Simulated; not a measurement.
# CoSe4SnCu2, PBE: a self-consistent calculation at fixed positions

Program: an electronic-structure code (development build), plane waves with its own PAW datasets. The cell is strained, with displaced atoms. It was generated, and needn't be a real material.

## Input

Lengths are in Å, energies in eV and positions fractional. Keys for the starting density, mixing and convergence are left out.

```yaml
crystal:
  lattice:
    - [-0.039183, 5.797591, -0.08254]
    - [5.568048, -0.039183, -0.021169]
    - [2.785563, 2.961594, -5.786386]
  atoms:
    - { symbol: Co, position: [0.94873, 0.990615, 0.024462] }
    - { symbol: Se, position: [0.383567, 0.308359, 0.776291] }
    - { symbol: Se, position: [0.63869, 0.129074, 0.244438] }
    - { symbol: Se, position: [0.904091, 0.92312, 0.722895] }
    - { symbol: Se, position: [0.114962, 0.630288, 0.270251] }
    - { symbol: Sn, position: [0.466656, 0.519609, 0.009557] }
    - { symbol: Cu, position: [0.723567, 0.242829, 0.547907] }
    - { symbol: Cu, position: [0.262536, 0.732539, 0.510705] }
kpoints:
  mp_grid: { grid: [4, 4, 3], shift: [0.0, 0.5, 0.5] }
magnetization:
  spin_polarized: false
scf:
  occupations: { method: fermi_dirac }
  lower_state_search: "off"
hamiltonian:
  pseudopotentials: { kind: paw }
  xc: pbe
basis:
  ecutwfc: 420
```

## Result

- Free energy: -46277.0814 eV per cell, -5784.6352 eV per atom (its zero depends on the PAW datasets)
- Energy extrapolated to zero smearing: -46276.9568 eV per cell
- Valence electrons: 133
- k-points at the start of the run: 24
- Spin: not polarised

Electrons near each atom are the smooth valence density's integral over a sphere (radii in Å: Co 1.39, Se 1.40, Sn 1.40, Cu 1.40). The spheres may overlap, only waves up to 11 Å⁻¹ are summed, and the values aren't ionic charges.

| Atom | Electrons |
|---|---|
| Co 1 | 16.57 |
| Se 2 | 15.29 |
| Se 3 | 15.12 |
| Se 4 | 15.10 |
| Se 5 | 15.18 |
| Sn 6 | 12.33 |
| Cu 7 | 18.86 |
| Cu 8 | 18.37 |

Long-wave Fourier components of the smooth valence density, as its integral over the cell times exp(-iG·r), in electrons:

| h k l | d, Å | Re | Im |
|---|---|---|---|
| 0 0 1 | 5.733 | -8.58 | 3.01 |
| 1 0 1 | 5.233 | 1.70 | -0.75 |
| 1 0 0 | 5.114 | 1.84 | 2.35 |
| 0 1 1 | 5.024 | 14.2 | 2.17 |
| 0 1 0 | 4.993 | 10.3 | -4.21 |
| 1 -1 0 | 4.043 | -10.3 | 3.32 |
| 1 1 1 | 3.987 | -7.83 | 4.68 |
| 1 -1 1 | 3.327 | 55.4 | 40.7 |
| 1 1 2 | 3.313 | 46.7 | -52.4 |
| 1 -1 -1 | 3.282 | 46.2 | -32.0 |
| 1 1 0 | 3.235 | 52.6 | 52.6 |
| 1 0 2 | 3.233 | 13.0 | -5.14 |
| 0 1 2 | 3.162 | -6.49 | -0.81 |
| 1 0 -1 | 3.149 | 3.71 | 4.50 |

This state isn't known to be the ground state.
